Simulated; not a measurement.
# Zn4S4, r2SCAN: a self-consistent calculation at fixed positions

Program: an electronic-structure code (development build), plane waves with its own PAW datasets. The cell matches entry 9013409 of the Crystallography Open Database, at 1.000 times its volume per atom.

## Input

Lengths are in Å, energies in eV and positions fractional. Keys for the starting density, mixing and convergence are left out.

```yaml
crystal:
  lattice:
    - [1.90673, 3.302552, 0.0]
    - [-1.90673, 3.302552, 0.0]
    - [0.0, 0.0, 12.458235]
  atoms:
    - { symbol: Zn, position: [0.0, 0.0, 0.0] }
    - { symbol: Zn, position: [0.0, 0.0, 0.5] }
    - { symbol: Zn, position: [0.33333, 0.33334, 0.25] }
    - { symbol: Zn, position: [0.66666, 0.66667, 0.75] }
    - { symbol: S, position: [0.0, 0.0, 0.1875] }
    - { symbol: S, position: [0.0, 0.0, 0.6875] }
    - { symbol: S, position: [0.33333, 0.33334, 0.4375] }
    - { symbol: S, position: [0.66666, 0.66667, 0.9375] }
kpoints:
  mp_grid: { grid: [5, 5, 2], shift: [0.0, 0.0, 0.0] }
magnetization:
  spin_polarized: false
scf:
  occupations: { method: cold, width: 0.0994 }
  lower_state_search: "off"
hamiltonian:
  pseudopotentials: { kind: paw }
  xc: r2scan
basis:
  ecutwfc: 500
```

## Result

- Free energy: -16933.7702 eV per cell, -2116.7213 eV per atom (its zero depends on the PAW datasets)
- Energy extrapolated to zero smearing: -16933.7702 eV per cell
- Valence electrons: 72
- k-points at the start of the run: 10
- Spin: not polarised

Electrons near each atom are the smooth valence density's integral over a sphere (radii in Å: Zn 1.40, S 1.32). The spheres may overlap, only waves up to 11 Å⁻¹ are summed, and the values aren't ionic charges.

| Atom | Electrons |
|---|---|
| Zn 1 | 11.46 |
| Zn 2 | 11.46 |
| Zn 3 | 11.47 |
| Zn 4 | 11.47 |
| S 5 | 5.47 |
| S 6 | 5.47 |
| S 7 | 5.48 |
| S 8 | 5.48 |

Long-wave Fourier components of the smooth valence density, as its integral over the cell times exp(-iG·r), in electrons:

| h k l | d, Å | Re | Im |
|---|---|---|---|
| 0 1 0 | 3.303 | 11.9 | 0.00 |
| 1 0 0 | 3.303 | 11.9 | 0.00 |
| 1 1 0 | 3.303 | 11.9 | 0.00 |
| 0 1 1 | 3.192 | -17.0 | 4.72 |
| 0 1 -1 | 3.192 | 17.0 | 4.72 |
| 1 0 1 | 3.192 | -17.0 | 4.72 |
| 1 0 -1 | 3.192 | 17.0 | 4.72 |
| 1 1 1 | 3.192 | 17.0 | -4.72 |
| 1 1 -1 | 3.192 | -17.0 | -4.72 |
| 0 0 4 | 3.115 | 34.3 | 11.4 |
| 0 1 2 | 2.918 | 19.5 | -5.37 |
| 0 1 -2 | 2.918 | 19.5 | 5.37 |
| 1 0 2 | 2.918 | 19.5 | -5.37 |
| 1 0 -2 | 2.918 | 19.5 | 5.37 |

This state isn't known to be the ground state.
